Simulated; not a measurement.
# Mg2MoBr3, a composed functional: a self-consistent calculation at fixed positions

Program: an electronic-structure code (development build), plane waves with its own PAW datasets. The cell is a crystal's, with a point defect. It was generated, and needn't be a real material.

## Input

Lengths are in Å, energies in eV and positions fractional. Keys for the starting density, mixing and convergence are left out.

```yaml
crystal:
  lattice:
    - [5.434432, 3.196945, 0.060813]
    - [-1.804712, 3.185227, -0.018407]
    - [3.684653, 0.008511, 6.034455]
  atoms:
    - { symbol: Mg, position: [0.990945, 0.005653, 0.974453] }
    - { symbol: Mg, position: [0.434597, 0.55303, 0.019408] }
    - { symbol: Mo, position: [0.019694, 0.68443, 0.270454] }
    - { symbol: Br, position: [0.605198, 0.135417, 0.227138] }
    - { symbol: Br, position: [0.394031, 0.846327, 0.790126] }
    - { symbol: Br, position: [0.995369, 0.341257, 0.785723] }
kpoints:
  mp_grid: { grid: [3, 5, 3], shift: [0.5, 0.0, 0.5] }
magnetization:
  spin_polarized: false
scf:
  occupations: { method: fermi_dirac, width: 0.0583 }
  lower_state_search: "off"
hamiltonian:
  pseudopotentials: { kind: paw }
  xc:
    exchange: { pbe: { weight: 1.0, kappa: 1.173, mu: 0.1928 } }
    correlation: pbe
basis:
  ecutwfc: 420
```

## Result

- Free energy: -17095.1300 eV per cell, -2849.1883 eV per atom (its zero depends on the PAW datasets)
- Energy extrapolated to zero smearing: -17095.0830 eV per cell
- Valence electrons: 55
- k-points at the start of the run: 23
- Spin: not polarised

Electrons near each atom are the smooth valence density's integral over a sphere (radii in Å: Mg 1.40, Mo 1.40, Br 1.40). The spheres may overlap, only waves up to 11 Å⁻¹ are summed, and the values aren't ionic charges.

| Atom | Electrons |
|---|---|
| Mg 1 | 10.32 |
| Mg 2 | 9.39 |
| Mo 3 | 12.43 |
| Br 4 | 6.20 |
| Br 5 | 6.33 |
| Br 6 | 6.38 |

Long-wave Fourier components of the smooth valence density, as its integral over the cell times exp(-iG·r), in electrons:

| h k l | d, Å | Re | Im |
|---|---|---|---|
| 0 0 1 | 5.994 | 19.5 | -6.20 |
| 1 0 1 | 5.624 | 3.25 | -6.84 |
| 1 0 0 | 5.535 | 9.13 | -4.43 |
| 0 1 -1 | 3.511 | -4.54 | -2.46 |
| 0 1 0 | 3.491 | -0.61 | 7.47 |
| 1 0 2 | 3.405 | -5.00 | 5.45 |
| 1 0 -1 | 3.346 | -3.02 | 0.29 |
| 1 1 0 | 3.188 | 10.6 | 5.81 |
| 2 0 1 | 3.152 | 4.26 | 2.59 |
| 1 -1 1 | 3.143 | 0.90 | 10.2 |
| 0 0 2 | 2.997 | -1.69 | 4.08 |
| 1 1 1 | 2.816 | 27.7 | 0.38 |
| 1 1 -1 | 2.814 | -0.40 | -2.19 |
| 2 0 2 | 2.812 | 0.18 | 11.6 |

This state isn't known to be the ground state.
